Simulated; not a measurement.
# Ti2O4Fe2, PBE +U: a self-consistent calculation at fixed positions

Program: an electronic-structure code (development build), plane waves with its own PAW datasets. The cell is a known structure type with other elements put in, at an estimated volume. It was generated, and needn't be a real material.

## Input

Lengths are in Å, energies in eV and positions fractional. Keys for the starting density, mixing and convergence are left out.

```yaml
crystal:
  lattice:
    - [5.10495425, -0.17071714, 4.81573762]
    - [0.68214358, -1.277539, -2.40786881]
    - [-5.10495425, -2.72579515, 0.0]
  atoms:
    - { symbol: Ti, position: [0.0, 0.5, 0.5] }
    - { symbol: Ti, position: [0.5, 0.5, 0.0] }
    - { symbol: O, position: [0.12, 0.12, 0.76] }
    - { symbol: O, position: [0.62, 0.12, 0.26] }
    - { symbol: O, position: [0.38, 0.88, 0.74] }
    - { symbol: O, position: [0.88, 0.88, 0.24] }
    - { symbol: Fe, position: [0.0, 0.0, 0.0] }
    - { symbol: Fe, position: [0.5, 0.0, 0.5] }
kpoints:
  mp_grid: { grid: [4, 7, 4], shift: [0.0, 0.5, 0.0] }
magnetization:
  spin_polarized: true
scf:
  occupations: { method: gaussian, width: 0.068 }
hamiltonian:
  pseudopotentials: { kind: paw }
  xc: pbe
  hubbard:
    projectors: atomic
    sites:
      - { species: Fe, l: d, u_eff: 4.11 }
      - { species: Ti, l: d, u_eff: 1.46 }
basis:
  ecutwfc: 420
```

## Result

- Free energy: -16221.7014 eV per cell, -2027.7127 eV per atom (its zero depends on the PAW datasets)
- Energy extrapolated to zero smearing: -16221.6986 eV per cell
- Valence electrons: 80
- k-points at the start of the run: 58 (the crystal's symmetry wasn't imposed)
- Spin: collinear
- Total spin moment of the cell: about 4.3 μB

Electrons near each atom are the smooth valence density's integral over a sphere (radii in Å: Ti 1.40, O 0.95, Fe 1.40). The spheres may overlap, only waves up to 11 Å⁻¹ are summed, and the values aren't ionic charges. The spin moments are the program's own, from other spheres that don't overlap.

| Atom | Electrons | Spin moment, μB |
|---|---|---|
| Ti 1 | 14.17 | -0.19 |
| Ti 2 | 14.17 | -0.19 |
| O 3 | 6.07 | -0.02 |
| O 4 | 6.07 | -0.02 |
| O 5 | 6.07 | -0.02 |
| O 6 | 6.07 | -0.02 |
| Fe 7 | 15.63 | 2.34 |
| Fe 8 | 15.63 | 2.34 |

Long-wave Fourier components of the smooth valence density, as its integral over the cell times exp(-iG·r), in electrons:

| h k l | d, Å | Re | Im |
|---|---|---|---|
| 1 0 -1 | 5.555 | -5.41 | 0.00 |
| 2 0 -2 | 2.777 | 32.8 | 0.00 |
| 1 0 1 | 2.408 | 18.8 | 0.00 |
| 0 1 0 | 2.408 | 18.8 | 0.00 |
| 2 -1 0 | 2.408 | 18.8 | 0.00 |
| 2 0 0 | 2.336 | 31.9 | 0.00 |
| 1 -1 1 | 2.336 | 31.9 | 0.00 |
| 1 -1 -1 | 2.336 | 31.9 | 0.00 |
| 0 0 2 | 2.101 | 14.9 | 0.00 |
| 1 1 -1 | 2.101 | 14.9 | 0.00 |
| 3 -1 -1 | 2.101 | 14.9 | 0.00 |
| 3 0 -1 | 1.965 | -2.63 | 0.00 |
| 0 1 -2 | 1.965 | -2.64 | 0.00 |
| 2 -1 -2 | 1.965 | -2.63 | 0.00 |

This state isn't known to be the ground state.
